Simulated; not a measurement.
# Se2CrAg, a composed functional: a self-consistent calculation at fixed positions

Program: an electronic-structure code (development build), plane waves with its own PAW datasets. The cell is a known structure type with other elements put in, then strained and with its atoms displaced. It was generated, and needn't be a real material.

## Input

Lengths are in Å, energies in eV and positions fractional. Keys for the starting density, mixing and convergence are left out.

```yaml
crystal:
  lattice:
    - [3.69455, -0.000354, -0.000718]
    - [-1.847582, 3.200475, -0.001589]
    - [-1.848638, 1.062992, 6.491992]
  atoms:
    - { symbol: Se, position: [0.245269, 0.72054, 0.803154] }
    - { symbol: Cr, position: [0.051695, 0.006496, 0.975618], spin: 3.0 }
    - { symbol: Ag, position: [0.136083, 0.841993, 0.430472] }
    - { symbol: Se, position: [0.731609, 0.255039, 0.224782] }
kpoints:
  mp_grid: { grid: [6, 6, 3], shift: [0, 0, 0] }
magnetization:
  spin_polarized: true
scf:
  occupations: { method: fermi_dirac }
hamiltonian:
  pseudopotentials: { kind: paw }
  xc: { preset: r2scan0, exx: 0.358 }
basis:
  ecutwfc: 500
```

## Result

- Free energy: -21939.6404 eV per cell, -5484.9101 eV per atom (its zero depends on the PAW datasets)
- Energy extrapolated to zero smearing: -21939.6404 eV per cell
- Valence electrons: 65
- k-points at the start of the run: 56
- Spin: collinear
- Total spin moment of the cell: about 3.0 μB

Electrons near each atom are the smooth valence density's integral over a sphere (radii in Å: Se 1.40, Cr 1.40, Ag 1.40). The spheres may overlap, only waves up to 11 Å⁻¹ are summed, and the values aren't ionic charges. The spin moments are the program's own, from other spheres that don't overlap.

| Atom | Electrons | Spin moment, μB |
|---|---|---|
| Se 1 | 15.45 | -0.10 |
| Cr 2 | 13.36 | 2.84 |
| Ag 3 | 18.32 | -0.02 |
| Se 4 | 15.35 | -0.10 |

Long-wave Fourier components of the smooth valence density, as its integral over the cell times exp(-iG·r), in electrons:

| h k l | d, Å | Re | Im |
|---|---|---|---|
| 0 0 1 | 6.492 | 3.88 | -6.00 |
| 0 0 2 | 3.246 | -2.00 | 16.7 |
| 0 1 0 | 3.159 | 14.3 | 10.4 |
| 1 -1 -1 | 3.158 | 15.1 | 5.68 |
| 1 0 0 | 3.157 | 16.7 | -13.0 |
| 1 0 -1 | 3.041 | -16.5 | 4.49 |
| 1 -1 0 | 3.040 | -16.3 | -14.9 |
| 0 1 1 | 3.039 | -14.3 | -11.4 |
| 0 1 -1 | 2.676 | 17.2 | -4.70 |
| 1 -1 -2 | 2.674 | 15.2 | -6.30 |
| 1 0 1 | 2.673 | 17.2 | 2.93 |
| 1 0 -2 | 2.474 | -3.23 | -17.5 |
| 1 -1 1 | 2.473 | -1.04 | 10.2 |
| 0 1 2 | 2.471 | -2.46 | 13.1 |

This state isn't known to be the ground state.
